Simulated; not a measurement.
# Cl10SbSi, PBE: a self-consistent calculation at fixed positions

Program: an electronic-structure code (development build), plane waves with its own PAW datasets. The cell is a crystal's, with a point defect. It was generated, and needn't be a real material.

## Input

Lengths are in Å, energies in eV and positions fractional. Keys for the starting density, mixing and convergence are left out.

```yaml
crystal:
  lattice:
    - [3.734103, 6.476259, 0.001477]
    - [-3.734952, 6.476749, 0.003412]
    - [-0.002069, 0.003019, 7.994684]
  atoms:
    - { symbol: Cl, position: [0.340593, 0.32368, 0.547407] }
    - { symbol: Cl, position: [0.655848, 0.674302, 0.038783] }
    - { symbol: Cl, position: [0.3338, 0.333675, 0.968428] }
    - { symbol: Cl, position: [0.661703, 0.665624, 0.463876] }
    - { symbol: Sb, position: [0.330659, 0.342862, 0.253042] }
    - { symbol: Si, position: [0.656165, 0.662322, 0.756005] }
    - { symbol: Cl, position: [0.160911, 0.140838, 0.248365] }
    - { symbol: Cl, position: [0.849663, 0.314926, 0.763144] }
    - { symbol: Cl, position: [0.677023, 0.161972, 0.236855] }
    - { symbol: Cl, position: [0.855726, 0.837716, 0.75554] }
    - { symbol: Cl, position: [0.148185, 0.668092, 0.251458] }
    - { symbol: Cl, position: [0.302963, 0.849598, 0.741515] }
kpoints:
  mp_grid: { grid: [3, 3, 3], shift: [0.0, 0.0, 0.5] }
magnetization:
  spin_polarized: false
scf:
  occupations: { method: fermi_dirac }
hamiltonian:
  pseudopotentials: { kind: paw }
  xc: pbe
total_charge: 2
basis:
  ecutwfc: 420
```

## Result

- Free energy: -17921.1822 eV per cell, -1493.4319 eV per atom (its zero depends on the PAW datasets)
- Energy extrapolated to zero smearing: -17920.8763 eV per cell
- Valence electrons: 87
- k-points at the start of the run: 14
- Spin: not polarised

Electrons near each atom are the smooth valence density's integral over a sphere (radii in Å: Cl 1.28, Sb 1.40, Si 1.40). The spheres may overlap, only waves up to 11 Å⁻¹ are summed, and the values aren't ionic charges.

| Atom | Electrons |
|---|---|
| Cl 1 | 6.07 |
| Cl 2 | 6.00 |
| Cl 3 | 6.12 |
| Cl 4 | 5.97 |
| Sb 5 | 13.48 |
| Si 6 | 3.19 |
| Cl 7 | 6.03 |
| Cl 8 | 6.00 |
| Cl 9 | 6.14 |
| Cl 10 | 5.92 |
| Cl 11 | 6.28 |
| Cl 12 | 5.99 |

Long-wave Fourier components of the smooth valence density, as its integral over the cell times exp(-iG·r), in electrons:

| h k l | d, Å | Re | Im |
|---|---|---|---|
| 0 0 1 | 7.995 | 0.91 | -10.1 |
| 1 1 0 | 6.476 | -10.7 | 9.06 |
| 0 1 0 | 6.471 | -11.7 | -8.47 |
| 1 0 0 | 6.470 | -11.1 | -9.65 |
| 1 1 1 | 5.034 | 16.5 | 5.26 |
| 0 1 1 | 5.032 | -15.3 | 5.00 |
| 1 1 -1 | 5.030 | -16.1 | -4.76 |
| 1 0 -1 | 5.030 | 15.7 | -4.37 |
| 1 0 1 | 5.029 | -15.1 | 6.53 |
| 0 1 -1 | 5.028 | 15.3 | -6.03 |
| 0 0 2 | 3.997 | -22.9 | -0.63 |
| 1 2 0 | 3.738 | 20.4 | -2.31 |
| 2 1 0 | 3.738 | 20.4 | 0.60 |
| 1 -1 0 | 3.735 | 20.1 | -0.50 |

This state isn't known to be the ground state.
